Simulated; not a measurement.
# P6Sr2, Hartree-Fock: a self-consistent calculation at fixed positions

Program: an electronic-structure code (development build), plane waves with its own PAW datasets. The cell is strained, with displaced atoms. It was generated, and needn't be a real material.

## Input

Lengths are in Å, energies in eV and positions fractional. Keys for the starting density, mixing and convergence are left out.

```yaml
crystal:
  lattice:
    - [4.807528, 3.575929, 0.002765]
    - [4.755361, -3.510084, 0.08028]
    - [2.306777, 0.071728, -5.410804]
  atoms:
    - { symbol: P, position: [0.009362, 0.012377, 0.687926] }
    - { symbol: P, position: [0.983024, 0.994583, 0.322728] }
    - { symbol: Sr, position: [0.334691, 0.338307, 0.856888] }
    - { symbol: Sr, position: [0.664279, 0.670418, 0.138266] }
    - { symbol: P, position: [0.397928, 0.887434, 0.677298] }
    - { symbol: P, position: [0.118438, 0.601141, 0.312613] }
    - { symbol: P, position: [0.604582, 0.116311, 0.32209] }
    - { symbol: P, position: [0.881482, 0.408702, 0.683104] }
kpoints:
  mp_grid: { grid: [2, 2, 2], shift: [0, 0, 0] }
magnetization:
  spin_polarized: false
scf:
  occupations: { method: fermi_dirac, width: 0.0309 }
hamiltonian:
  pseudopotentials: { kind: paw }
  xc: hf
basis:
  ecutwfc: 420
```

## Result

The hybrid ran on the mesh above. Its free energy and density were then corrected to a 3×3×4 mesh, by adding the change that a PBE run showed between the two meshes.

- Free energy: -11465.0225 eV per cell, -1433.1278 eV per atom (its zero depends on the PAW datasets)
- Valence electrons: 50
- k-points at the start of the run: 8
- Spin: not polarised

Electrons near each atom are the smooth valence density's integral over a sphere (radii in Å: P 1.39, Sr 1.40). The spheres may overlap, only waves up to 11 Å⁻¹ are summed, and the values aren't ionic charges.

| Atom | Electrons |
|---|---|
| P 1 | 4.79 |
| P 2 | 4.82 |
| Sr 3 | 7.96 |
| Sr 4 | 7.96 |
| P 5 | 4.70 |
| P 6 | 4.64 |
| P 7 | 4.74 |
| P 8 | 4.65 |

Long-wave Fourier components of the smooth valence density, as the integral over the cell of the density times exp(-iG·r), in electrons:

| h k l | d, Å | Re | Im |
|---|---|---|---|
| 1 0 0 | 5.539 | -0.86 | 0.20 |
| 0 1 0 | 5.513 | -0.86 | 0.18 |
| 0 0 1 | 5.430 | 0.30 | 0.19 |
| 1 0 1 | 4.500 | 2.48 | -0.01 |
| 1 1 0 | 4.415 | -2.85 | 0.23 |
| 0 1 1 | 4.389 | 2.04 | 0.03 |
| 1 1 1 | 4.336 | -2.29 | -0.05 |
| 1 -1 0 | 3.542 | 5.93 | 0.39 |
| 0 1 -1 | 3.498 | -12.3 | 0.47 |
| 1 0 -1 | 3.458 | -11.9 | 0.01 |
| 1 -1 1 | 2.996 | 7.75 | 0.34 |
| 1 -1 -1 | 2.938 | 6.78 | 0.01 |
| 1 1 -1 | 2.920 | -4.56 | 0.02 |
| 2 1 1 | 2.891 | 4.50 | 0.01 |

This state isn't known to be the ground state.
